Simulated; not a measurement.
# Sm2Cd2, PBE: a self-consistent calculation at fixed positions

Program: an electronic-structure code (development build), plane waves with its own PAW datasets. The cell matches entry 1524567 of the Crystallography Open Database, at 1.039 times its volume per atom.

## Input

Lengths are in Å, energies in eV and positions fractional. Keys for the starting density, mixing and convergence are left out.

```yaml
crystal:
  lattice:
    - [3.81894155, 3.81894155, 0.0]
    - [3.81894155, -3.81894155, 0.0]
    - [0.0, 0.0, 3.81894155]
  atoms:
    - { symbol: Sm, position: [0.0, 0.5, 0.5], spin: 5.0 }
    - { symbol: Sm, position: [0.5, 0.0, 0.5], spin: -5.0 }
    - { symbol: Cd, position: [0.0, 0.0, 0.0] }
    - { symbol: Cd, position: [0.5, 0.5, 0.0] }
kpoints:
  mp_grid: { grid: [4, 4, 5], shift: [0.5, 0.5, 0.0] }
magnetization:
  spin_polarized: true
scf:
  occupations: { method: gaussian, width: 0.0349 }
hamiltonian:
  pseudopotentials: { kind: paw }
  xc: pbe
basis:
  ecutwfc: 420
```

## Result

- Free energy: -32999.3059 eV per cell, -8249.8265 eV per atom (its zero depends on the PAW datasets)
- Energy extrapolated to zero smearing: -32999.3026 eV per cell
- Valence electrons: 72
- k-points at the start of the run: 9
- Spin: collinear
- Total spin moment of the cell: about 0.0 μB

Electrons near each atom are the smooth valence density's integral over a sphere (radii in Å: Sm 1.40, Cd 1.40). The spheres may overlap, only waves up to 11 Å⁻¹ are summed, and the values aren't ionic charges. The spin moments are the program's own, from other spheres that don't overlap.

| Atom | Electrons | Spin moment, μB |
|---|---|---|
| Sm 1 | 13.75 | 5.78 |
| Sm 2 | 13.75 | -5.78 |
| Cd 3 | 18.80 | 0.00 |
| Cd 4 | 18.80 | 0.00 |

Long-wave Fourier components of the smooth valence density, as its integral over the cell times exp(-iG·r), in electrons:

| h k l | d, Å | Re | Im |
|---|---|---|---|
| 0 0 1 | 3.819 | 9.74 | 0.00 |
| 1 1 0 | 3.819 | 9.71 | 0.00 |
| 1 -1 0 | 3.819 | 9.71 | 0.00 |
| 0 2 0 | 2.700 | 40.6 | 0.00 |
| 1 1 1 | 2.700 | 40.6 | 0.00 |
| 1 1 -1 | 2.700 | 40.6 | 0.00 |
| 1 -1 1 | 2.700 | 40.6 | 0.00 |
| 1 -1 -1 | 2.700 | 40.6 | 0.00 |
| 2 0 0 | 2.700 | 40.6 | 0.00 |
| 0 2 1 | 2.205 | 8.16 | 0.00 |
| 0 2 -1 | 2.205 | 8.16 | 0.00 |
| 2 0 1 | 2.205 | 8.16 | 0.00 |
| 2 0 -1 | 2.205 | 8.16 | 0.00 |
| 0 0 2 | 1.909 | 26.9 | 0.00 |

This state isn't known to be the ground state. An open f shell has many self-consistent states, and a run often ends in a higher one.
